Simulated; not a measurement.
# Be2K2F8Ca, PBE: a self-consistent calculation at fixed positions

Program: an electronic-structure code (development build), plane waves with its own PAW datasets. The cell is a crystal's, with a point defect. It was generated, and needn't be a real material.

## Input

Lengths are in Å, energies in eV and positions fractional. Keys for the starting density, mixing and convergence are left out.

```yaml
crystal:
  lattice:
    - [5.443117, -0.071372, -0.081449]
    - [-2.783368, 4.635669, 0.006823]
    - [-2.84419, 1.519974, 6.668549]
  atoms:
    - { symbol: Be, position: [0.367277, 0.595078, 0.188058] }
    - { symbol: Be, position: [0.585979, 0.425808, 0.764294] }
    - { symbol: K, position: [0.206996, 0.801877, 0.611679] }
    - { symbol: K, position: [0.797695, 0.238845, 0.382835] }
    - { symbol: F, position: [0.35367, 0.674947, 0.002776] }
    - { symbol: F, position: [0.647317, 0.320555, 0.993469] }
    - { symbol: Ca, position: [0.007432, 0.002428, 0.970931] }
    - { symbol: F, position: [0.278014, 0.702856, 0.313213] }
    - { symbol: F, position: [0.308391, 0.259707, 0.289875] }
    - { symbol: F, position: [0.707872, 0.679428, 0.305207] }
    - { symbol: F, position: [0.74302, 0.287078, 0.706545] }
    - { symbol: F, position: [0.258427, 0.255374, 0.699957] }
    - { symbol: F, position: [0.733413, 0.743303, 0.70748] }
kpoints:
  mp_grid: { grid: [4, 4, 3], shift: [0.0, 0.5, 0.5] }
magnetization:
  spin_polarized: false
scf:
  occupations: { method: fermi_dirac }
  lower_state_search: "off"
hamiltonian:
  pseudopotentials: { kind: paw }
  xc: pbe
basis:
  ecutwfc: 420
```

## Result

- Free energy: -11562.6065 eV per cell, -889.4313 eV per atom (its zero depends on the PAW datasets)
- Energy extrapolated to zero smearing: -11562.6065 eV per cell
- Valence electrons: 88
- k-points at the start of the run: 24
- Spin: not polarised

Electrons near each atom are the smooth valence density's integral over a sphere (radii in Å: Be 1.31, K 1.40, F 0.96, Ca 1.40). The spheres may overlap, only waves up to 11 Å⁻¹ are summed, and the values aren't ionic charges.

| Atom | Electrons |
|---|---|
| Be 1 | 7.49 |
| Be 2 | 6.76 |
| K 3 | 7.88 |
| K 4 | 7.91 |
| F 5 | 6.88 |
| F 6 | 6.77 |
| Ca 7 | 8.23 |
| F 8 | 6.76 |
| F 9 | 6.77 |
| F 10 | 6.78 |
| F 11 | 6.76 |
| F 12 | 6.81 |
| F 13 | 6.82 |

Long-wave Fourier components of the smooth valence density, as its integral over the cell times exp(-iG·r), in electrons:

| h k l | d, Å | Re | Im |
|---|---|---|---|
| 0 0 1 | 6.636 | -1.62 | 1.73 |
| 1 -1 -1 | 4.629 | -0.48 | -0.52 |
| 0 1 0 | 4.496 | -4.53 | -1.17 |
| 1 0 0 | 4.474 | -4.71 | -0.25 |
| 1 0 -1 | 4.252 | 3.00 | -4.32 |
| 1 -1 0 | 4.247 | 3.68 | -2.94 |
| 0 1 1 | 4.150 | 4.86 | 4.13 |
| 1 -1 -2 | 3.464 | -6.96 | 0.71 |
| 0 1 -1 | 3.404 | -2.70 | -5.15 |
| 1 0 1 | 3.333 | -6.81 | 4.12 |
| 0 0 2 | 3.318 | -10.8 | 3.51 |
| 1 0 -2 | 3.070 | 9.27 | -1.55 |
| 1 -1 1 | 3.021 | 9.62 | 2.28 |
| 0 1 2 | 2.987 | 9.01 | 0.67 |

This state isn't known to be the ground state.
